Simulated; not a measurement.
# INb, r2SCAN: a self-consistent calculation at fixed positions

Program: an electronic-structure code (development build), plane waves with its own PAW datasets. The cell is a known structure type with other elements put in, at an estimated volume. It was generated, and needn't be a real material.

## Input

Lengths are in Å, energies in eV and positions fractional. Keys for the starting density, mixing and convergence are left out.

```yaml
crystal:
  lattice:
    - [0.0, 3.182042, 3.182042]
    - [3.182042, 0.0, 3.182042]
    - [3.182042, 3.182042, 0.0]
  atoms:
    - { symbol: I, position: [0.5, 0.5, 0.5] }
    - { symbol: Nb, position: [0.0, 0.0, 0.0] }
kpoints:
  mp_grid: { grid: [5, 5, 5], shift: [0.0, 0.0, 0.0] }
magnetization:
  spin_polarized: false
scf:
  occupations: { method: methfessel_paxton, width: 0.1204 }
  lower_state_search: "off"
hamiltonian:
  pseudopotentials: { kind: paw }
  xc: r2scan
basis:
  ecutwfc: 500
```

## Result

- Free energy: -12088.2481 eV per cell, -6044.1240 eV per atom (its zero depends on the PAW datasets)
- Energy extrapolated to zero smearing: -12088.2458 eV per cell
- Valence electrons: 30
- k-points at the start of the run: 10
- Spin: not polarised

Electrons near each atom are the smooth valence density's integral over a sphere (radii in Å: I 1.40, Nb 1.40). The spheres may overlap, only waves up to 11 Å⁻¹ are summed, and the values aren't ionic charges.

| Atom | Electrons |
|---|---|
| I 1 | 15.06 |
| Nb 2 | 11.00 |

Long-wave Fourier components of the smooth valence density, as its integral over the cell times exp(-iG·r), in electrons:

| h k l | d, Å | Re | Im |
|---|---|---|---|
| 0 0 1 | 3.674 | -3.55 | 0.00 |
| 0 1 0 | 3.674 | -3.55 | 0.00 |
| 1 0 0 | 3.674 | -3.55 | 0.00 |
| 1 1 1 | 3.674 | -3.55 | 0.00 |
| 0 1 1 | 3.182 | 17.7 | 0.00 |
| 1 0 1 | 3.182 | 17.7 | 0.00 |
| 1 1 0 | 3.182 | 17.7 | 0.00 |
| 0 1 -1 | 2.250 | 12.2 | 0.00 |
| 1 0 -1 | 2.250 | 12.2 | 0.00 |
| 1 1 2 | 2.250 | 12.2 | 0.00 |
| 1 2 1 | 2.250 | 12.2 | 0.00 |
| 1 -1 0 | 2.250 | 12.2 | 0.00 |
| 2 1 1 | 2.250 | 12.2 | 0.00 |
| 0 1 2 | 1.919 | -2.60 | 0.00 |

This state isn't known to be the ground state.
